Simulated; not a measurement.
# PF2, PBE: a self-consistent calculation at fixed positions

Program: an electronic-structure code (development build), plane waves with its own PAW datasets. The system is an isolated atom, molecule or cluster in a periodic box.

## Input

Lengths are in Å, energies in eV and positions fractional. Keys for the starting density, mixing and convergence are left out.

```yaml
crystal:
  lattice:
    - [12.752339, 0.0, 0.0]
    - [0.0, 12.752339, 0.0]
    - [0.0, 0.0, 12.752339]
  atoms:
    - { symbol: P, position: [0.5, 0.5, 0.5] }
    - { symbol: F, position: [0.5, 0.5, 0.622490434] }
    - { symbol: F, position: [0.5, 0.5, 0.377509566] }
kpoints:
  mp_grid: { grid: [1, 1, 1], shift: [0.0, 0.0, 0.0] }
magnetization:
  spin_polarized: false
scf:
  occupations: { method: gaussian, width: 0.0126 }
  lower_state_search: "off"
hamiltonian:
  pseudopotentials: { kind: paw }
  xc: pbe
basis:
  ecutwfc: 420
```

## Result

- Free energy: -2369.1204 eV per cell, -789.7068 eV per atom (its zero depends on the PAW datasets)
- Energy extrapolated to zero smearing: -2369.1148 eV per cell
- Valence electrons: 19
- k-points at the start of the run: 1
- Spin: not polarised

Electrons near each atom are the smooth valence density's integral over a sphere (radii in Å: P 1.39, F 0.96). The spheres may overlap, only waves up to 11 Å⁻¹ are summed, and the values aren't ionic charges.

| Atom | Electrons |
|---|---|
| P 1 | 6.78 |
| F 2 | 6.78 |
| F 3 | 6.78 |

Long-wave Fourier components of the smooth valence density, as its integral over the cell times exp(-iG·r), in electrons:

| h k l | d, Å | Re | Im |
|---|---|---|---|
| 0 0 1 | 12.752 | -14.5 | 0.00 |
| 0 1 0 | 12.752 | -18.5 | 0.00 |
| 1 0 0 | 12.752 | -18.5 | 0.00 |
| 0 1 1 | 9.017 | 14.1 | 0.00 |
| 0 1 -1 | 9.017 | 14.1 | 0.00 |
| 1 0 1 | 9.017 | 14.1 | 0.00 |
| 1 0 -1 | 9.017 | 14.1 | 0.00 |
| 1 1 0 | 9.017 | 18.0 | 0.00 |
| 1 -1 0 | 9.017 | 18.0 | 0.00 |
| 1 1 1 | 7.363 | -13.7 | 0.00 |
| 1 1 -1 | 7.363 | -13.7 | 0.00 |
| 1 -1 1 | 7.363 | -13.7 | 0.00 |
| 1 -1 -1 | 7.363 | -13.7 | 0.00 |
| 0 0 2 | 6.376 | 4.12 | 0.00 |

This state isn't known to be the ground state.
